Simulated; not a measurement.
# Sr2P2H4O4, a composed functional: a self-consistent calculation at fixed positions

Program: an electronic-structure code (development build), plane waves with its own PAW datasets. The cell is a known structure type with other elements put in, at an estimated volume. It was generated, and needn't be a real material.

## Input

Lengths are in Å, energies in eV and positions fractional. Keys for the starting density, mixing and convergence are left out.

```yaml
crystal:
  lattice:
    - [0.0, 5.892529, 0.0]
    - [5.190345, -2.946264, 0.0]
    - [2.274671, 0.0, -6.894515]
  atoms:
    - { symbol: Sr, position: [0.2503, 0.0, 0.0] }
    - { symbol: Sr, position: [0.7497, 0.0, 0.0] }
    - { symbol: P, position: [0.80832, 0.61664, 0.73192] }
    - { symbol: P, position: [0.19168, 0.38336, 0.26808] }
    - { symbol: H, position: [0.663, 0.692, 0.581] }
    - { symbol: H, position: [0.971, 0.308, 0.419] }
    - { symbol: H, position: [0.337, 0.308, 0.419] }
    - { symbol: H, position: [0.029, 0.692, 0.581] }
    - { symbol: O, position: [0.9156, 0.8312, 0.8565] }
    - { symbol: O, position: [0.0844, 0.1688, 0.1435] }
    - { symbol: O, position: [0.6438, 0.2876, 0.8444] }
    - { symbol: O, position: [0.3562, 0.7124, 0.1556] }
kpoints:
  mp_grid: { grid: [4, 4, 3], shift: [0.0, 0.0, 0.5] }
magnetization:
  spin_polarized: false
scf:
  occupations: { method: gaussian, width: 0.0187 }
  lower_state_search: "off"
hamiltonian:
  pseudopotentials: { kind: paw }
  xc:
    exchange: { pbe: { weight: 1.0, kappa: 1.091, mu: 0.1548 } }
    correlation: pbesol
basis:
  ecutwfc: 420
```

## Result

- Free energy: -10841.7271 eV per cell, -903.4773 eV per atom (its zero depends on the PAW datasets)
- Energy extrapolated to zero smearing: -10841.7265 eV per cell
- Valence electrons: 58
- k-points at the start of the run: 17
- Spin: not polarised

Electrons near each atom are the smooth valence density's integral over a sphere (radii in Å: Sr 1.40, P 1.39, H 0.66, O 0.95). The spheres may overlap, only waves up to 11 Å⁻¹ are summed, and the values aren't ionic charges.

| Atom | Electrons |
|---|---|
| Sr 1 | 8.62 |
| Sr 2 | 8.62 |
| P 3 | 6.41 |
| P 4 | 6.41 |
| H 5 | 0.68 |
| H 6 | 0.68 |
| H 7 | 0.68 |
| H 8 | 0.68 |
| O 9 | 5.87 |
| O 10 | 5.87 |
| O 11 | 5.86 |
| O 12 | 5.86 |

Long-wave Fourier components of the smooth valence density, as its integral over the cell times exp(-iG·r), in electrons:

| h k l | d, Å | Re | Im |
|---|---|---|---|
| 0 0 1 | 6.894 | 25.9 | 0.00 |
| 1 0 0 | 5.058 | 5.77 | 0.00 |
| 1 -1 0 | 5.058 | 5.77 | 0.00 |
| 0 1 0 | 4.929 | 11.1 | 0.00 |
| 0 1 1 | 4.780 | 13.1 | 0.00 |
| 1 -1 -1 | 4.432 | -16.0 | 0.00 |
| 1 0 1 | 4.432 | -16.0 | 0.00 |
| 1 0 -1 | 3.797 | 16.7 | 0.00 |
| 1 -1 1 | 3.797 | 16.7 | 0.00 |
| 0 1 -1 | 3.522 | 17.2 | 0.00 |
| 0 0 2 | 3.447 | 2.61 | 0.00 |
| 0 1 2 | 3.363 | 16.4 | 0.00 |
| 1 0 2 | 3.089 | -10.2 | 0.00 |
| 1 -1 -2 | 3.089 | -10.2 | 0.00 |

This state isn't known to be the ground state.
